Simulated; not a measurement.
# Sr2Sn4Ag4, r2SCAN: a self-consistent calculation at fixed positions

Program: an electronic-structure code (development build), plane waves with its own PAW datasets. The cell is strained, with displaced atoms. It was generated, and needn't be a real material.

## Input

Lengths are in Å, energies in eV and positions fractional. Keys for the starting density, mixing and convergence are left out.

```yaml
crystal:
  lattice:
    - [-0.026621, 9.239793, -0.023664]
    - [4.661491, -0.01331, -0.02185]
    - [2.351531, 2.318153, -5.883937]
  atoms:
    - { symbol: Sr, position: [0.985335, 0.029724, 0.997497] }
    - { symbol: Sr, position: [0.500978, 0.038137, 0.997973] }
    - { symbol: Sn, position: [0.19586, 0.381335, 0.267141] }
    - { symbol: Sn, position: [0.678635, 0.36757, 0.22112] }
    - { symbol: Sn, position: [0.307282, 0.614782, 0.753366] }
    - { symbol: Sn, position: [0.806824, 0.589298, 0.78122] }
    - { symbol: Ag, position: [0.383013, 0.252773, 0.495407] }
    - { symbol: Ag, position: [0.85309, 0.302513, 0.507768] }
    - { symbol: Ag, position: [0.122125, 0.711244, 0.520409] }
    - { symbol: Ag, position: [0.640026, 0.691916, 0.494656] }
kpoints:
  mp_grid: { grid: [2, 4, 3], shift: [0.5, 0.5, 0.0] }
magnetization:
  spin_polarized: false
scf:
  occupations: { method: fermi_dirac }
  lower_state_search: "off"
hamiltonian:
  pseudopotentials: { kind: paw }
  xc: r2scan
basis:
  ecutwfc: 500
```

## Result

- Free energy: -61683.3767 eV per cell, -6168.3377 eV per atom (its zero depends on the PAW datasets)
- Energy extrapolated to zero smearing: -61683.3253 eV per cell
- Valence electrons: 152
- k-points at the start of the run: 12
- Spin: not polarised

Electrons near each atom are the smooth valence density's integral over a sphere (radii in Å: Sr 1.40, Sn 1.40, Ag 1.40). The spheres may overlap, only waves up to 11 Å⁻¹ are summed, and the values aren't ionic charges.

| Atom | Electrons |
|---|---|
| Sr 1 | 7.99 |
| Sr 2 | 8.01 |
| Sn 3 | 12.33 |
| Sn 4 | 12.47 |
| Sn 5 | 12.33 |
| Sn 6 | 12.49 |
| Ag 7 | 18.20 |
| Ag 8 | 18.15 |
| Ag 9 | 18.19 |
| Ag 10 | 18.14 |

Long-wave Fourier components of the smooth valence density, as its integral over the cell times exp(-iG·r), in electrons:

| h k l | d, Å | Re | Im |
|---|---|---|---|
| 1 0 0 | 8.582 | -2.38 | 4.01 |
| 1 0 1 | 5.985 | 0.90 | 6.18 |
| 0 0 1 | 5.867 | -48.6 | 2.20 |
| 0 1 1 | 4.346 | -3.58 | -3.78 |
| 0 1 0 | 4.318 | -33.5 | -5.76 |
| 2 0 1 | 4.306 | -11.4 | 1.08 |
| 2 0 0 | 4.291 | -22.7 | -0.28 |
| 1 0 -1 | 4.176 | -0.14 | -1.57 |
| 1 -1 0 | 4.103 | -3.94 | -9.76 |
| 1 1 1 | 4.096 | 4.88 | 2.44 |
| 1 -1 -1 | 3.690 | 0.61 | 9.71 |
| 1 1 0 | 3.651 | 0.38 | 0.10 |
| 2 -1 0 | 3.291 | -4.44 | 4.97 |
| 2 1 1 | 3.272 | -9.08 | -0.81 |

This state isn't known to be the ground state.
